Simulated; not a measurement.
# RbCuO3, PBE0: a self-consistent calculation at fixed positions

Program: an electronic-structure code (development build), plane waves with its own PAW datasets. The cell is a known structure type with other elements put in, at an estimated volume. It was generated, and needn't be a real material.

## Input

Lengths are in Å, energies in eV and positions fractional. Keys for the starting density, mixing and convergence are left out.

```yaml
crystal:
  lattice:
    - [3.973561, 0.0, 0.0]
    - [0.0, 3.973561, 0.0]
    - [0.0, 0.0, 4.277331]
  atoms:
    - { symbol: Rb, position: [0.0, 0.0, 0.0] }
    - { symbol: Cu, position: [0.5, 0.5, 0.5251], spin: 1.0 }
    - { symbol: O, position: [0.5, 0.5, 0.9509] }
    - { symbol: O, position: [0.5, 0.0, 0.4742] }
    - { symbol: O, position: [0.0, 0.5, 0.4742] }
kpoints:
  mp_grid: { grid: [5, 5, 4], shift: [0, 0, 0] }
magnetization:
  spin_polarized: true
scf:
  occupations: { method: fermi_dirac, width: 0.0897 }
hamiltonian:
  pseudopotentials: { kind: paw }
  xc: pbe0
basis:
  ecutwfc: 420
```

## Result

- Free energy: -11588.4657 eV per cell, -2317.6931 eV per atom (its zero depends on the PAW datasets)
- Energy extrapolated to zero smearing: -11588.4655 eV per cell
- Valence electrons: 46
- k-points at the start of the run: 18
- Spin: collinear
- Total spin moment of the cell: about 4.0 μB

Electrons near each atom are the smooth valence density's integral over a sphere (radii in Å: Rb 1.40, Cu 1.40, O 0.95). The spheres may overlap, only waves up to 11 Å⁻¹ are summed, and the values aren't ionic charges. The spin moments are the program's own, from other spheres that don't overlap.

| Atom | Electrons | Spin moment, μB |
|---|---|---|
| Rb 1 | 7.52 | 0.02 |
| Cu 2 | 19.13 | 0.99 |
| O 3 | 5.45 | 0.92 |
| O 4 | 5.52 | 0.76 |
| O 5 | 5.44 | 0.98 |

Long-wave Fourier components of the smooth valence density, as its integral over the cell times exp(-iG·r), in electrons:

| h k l | d, Å | Re | Im |
|---|---|---|---|
| 0 0 1 | 4.277 | -15.4 | 2.45 |
| 0 1 0 | 3.974 | -15.3 | 0.00 |
| 1 0 0 | 3.974 | -15.3 | 0.00 |
| 0 1 1 | 2.911 | 13.7 | -3.59 |
| 0 1 -1 | 2.911 | 13.7 | 3.59 |
| 1 0 1 | 2.911 | 14.1 | -3.53 |
| 1 0 -1 | 2.911 | 14.1 | 3.53 |
| 1 1 0 | 2.810 | 13.5 | 0.00 |
| 1 -1 0 | 2.810 | 13.5 | 0.00 |
| 1 1 1 | 2.348 | 0.80 | 4.29 |
| 1 1 -1 | 2.348 | 0.80 | -4.29 |
| 1 -1 1 | 2.348 | 0.80 | 4.29 |
| 1 -1 -1 | 2.348 | 0.80 | -4.29 |
| 0 0 2 | 2.139 | 22.2 | 0.19 |

This state isn't known to be the ground state.
